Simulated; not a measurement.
# K4PbAs2, PBE: a self-consistent calculation at fixed positions

Program: an electronic-structure code (development build), plane waves with its own PAW datasets. The cell is a known structure type with other elements put in, then strained and with its atoms displaced. It was generated, and needn't be a real material.

## Input

Lengths are in Å, energies in eV and positions fractional. Keys for the starting density, mixing and convergence are left out.

```yaml
crystal:
  lattice:
    - [5.85824, -0.154106, 0.011393]
    - [-3.062579, 5.200335, -0.007202]
    - [-2.955445, 1.782042, 9.247848]
  atoms:
    - { symbol: K, position: [0.198421, 0.779249, 0.590207] }
    - { symbol: K, position: [0.820615, 0.251592, 0.349499] }
    - { symbol: K, position: [0.429666, 0.601857, 0.173462] }
    - { symbol: K, position: [0.614327, 0.425039, 0.806017] }
    - { symbol: Pb, position: [0.996515, 0.038051, 0.969265] }
    - { symbol: As, position: [0.147359, 0.927801, 0.249141] }
    - { symbol: As, position: [0.908876, 0.055302, 0.727526] }
kpoints:
  mp_grid: { grid: [4, 4, 2], shift: [0.0, 0.5, 0.5] }
magnetization:
  spin_polarized: false
scf:
  occupations: { method: fermi_dirac }
  lower_state_search: "off"
hamiltonian:
  pseudopotentials: { kind: paw }
  xc: pbe
basis:
  ecutwfc: 420
```

## Result

- Free energy: -27770.3462 eV per cell, -3967.1923 eV per atom (its zero depends on the PAW datasets)
- Energy extrapolated to zero smearing: -27770.2782 eV per cell
- Valence electrons: 80
- k-points at the start of the run: 16
- Spin: not polarised

Electrons near each atom are the smooth valence density's integral over a sphere (radii in Å: K 1.40, Pb 1.40, As 1.40). The spheres may overlap, only waves up to 11 Å⁻¹ are summed, and the values aren't ionic charges.

| Atom | Electrons |
|---|---|
| K 1 | 7.83 |
| K 2 | 7.83 |
| K 3 | 7.83 |
| K 4 | 7.84 |
| Pb 5 | 12.28 |
| As 6 | 13.96 |
| As 7 | 14.22 |

Long-wave Fourier components of the smooth valence density, as its integral over the cell times exp(-iG·r), in electrons:

| h k l | d, Å | Re | Im |
|---|---|---|---|
| 0 0 1 | 9.254 | 5.63 | 0.45 |
| 1 -1 -1 | 5.107 | 28.4 | -5.74 |
| 0 1 0 | 5.034 | 23.9 | -0.40 |
| 1 0 0 | 4.894 | 23.1 | -1.82 |
| 1 -1 0 | 4.875 | 14.1 | -0.30 |
| 0 1 1 | 4.801 | 10.7 | -0.52 |
| 1 0 -1 | 4.674 | 16.1 | -3.13 |
| 0 0 2 | 4.627 | -23.4 | -0.60 |
| 1 -1 -2 | 4.154 | -9.29 | 4.13 |
| 0 1 -1 | 4.120 | -4.90 | -4.61 |
| 1 0 1 | 4.047 | -13.9 | 5.24 |
| 1 -1 1 | 3.802 | 10.0 | 10.2 |
| 0 1 2 | 3.762 | 10.2 | 0.71 |
| 1 0 -2 | 3.697 | 11.9 | -5.05 |

This state isn't known to be the ground state.
